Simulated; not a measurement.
# Mn2P2Li2, r2SCAN +U: a self-consistent calculation at fixed positions

Program: an electronic-structure code (development build), plane waves with its own PAW datasets. The cell matches entry 1534138 of the Crystallography Open Database, at 1.046 times its volume per atom.

## Input

Lengths are in Å, energies in eV and positions fractional. Keys for the starting density, mixing and convergence are left out.

```yaml
crystal:
  lattice:
    - [4.195344, 0.0, 0.0]
    - [0.0, 4.195344, 0.0]
    - [0.0, 0.0, 6.046859]
  atoms:
    - { symbol: Mn, position: [0.0, 0.0, 0.0] }
    - { symbol: Mn, position: [0.5, 0.5, 0.0] }
    - { symbol: P, position: [0.0, 0.5, 0.7638] }
    - { symbol: P, position: [0.5, 0.0, 0.2362] }
    - { symbol: Li, position: [0.0, 0.0, 0.5] }
    - { symbol: Li, position: [0.5, 0.5, 0.5] }
kpoints:
  mp_grid: { grid: [4, 4, 3], shift: [0.5, 0.5, 0.0] }
magnetization:
  spin_polarized: false
scf:
  occupations: { method: methfessel_paxton, width: 0.192 }
  lower_state_search: "off"
hamiltonian:
  pseudopotentials: { kind: paw }
  xc: r2scan
  hubbard:
    projectors: all-electron-ortho-atomic
    sites: [{ species: Mn, l: d, u_eff: 5.61 }]
basis:
  ecutwfc: 500
```

## Result

- Free energy: -9726.6812 eV per cell, -1621.1135 eV per atom (its zero depends on the PAW datasets)
- Energy extrapolated to zero smearing: -9726.6823 eV per cell
- Valence electrons: 46
- k-points at the start of the run: 6
- Spin: not polarised

Electrons near each atom are the smooth valence density's integral over a sphere (radii in Å: Mn 1.40, P 1.39, Li 1.40). The spheres may overlap, only waves up to 11 Å⁻¹ are summed, and the values aren't ionic charges.

| Atom | Electrons |
|---|---|
| Mn 1 | 14.17 |
| Mn 2 | 14.17 |
| P 3 | 4.61 |
| P 4 | 4.61 |
| Li 5 | 2.68 |
| Li 6 | 2.68 |

Eigenvalues of the Hubbard occupation matrices (for one spin):

- Mn 1 3d: 0.15 0.36 0.36 0.98 0.98
- Mn 2 3d: 0.15 0.36 0.36 0.98 0.98

Long-wave Fourier components of the smooth valence density, as its integral over the cell times exp(-iG·r), in electrons:

| h k l | d, Å | Re | Im |
|---|---|---|---|
| 0 0 1 | 6.047 | 22.6 | 0.00 |
| 0 1 1 | 3.447 | 0.00 | -4.74 |
| 0 1 -1 | 3.447 | 0.00 | 4.74 |
| 1 0 1 | 3.447 | 0.00 | 4.74 |
| 1 0 -1 | 3.447 | 0.00 | -4.74 |
| 0 0 2 | 3.023 | 20.7 | 0.00 |
| 1 1 0 | 2.967 | 20.7 | 0.00 |
| 1 -1 0 | 2.967 | 20.7 | 0.00 |
| 1 1 1 | 2.663 | 15.5 | 0.00 |
| 1 1 -1 | 2.663 | 15.5 | 0.00 |
| 1 -1 1 | 2.663 | 15.5 | 0.00 |
| 1 -1 -1 | 2.663 | 15.5 | 0.00 |
| 0 1 2 | 2.453 | 0.00 | -0.38 |
| 0 1 -2 | 2.453 | 0.00 | 0.38 |

A later search on this cell and these settings reached a state 326 meV per atom lower, so the state above isn't the ground state.
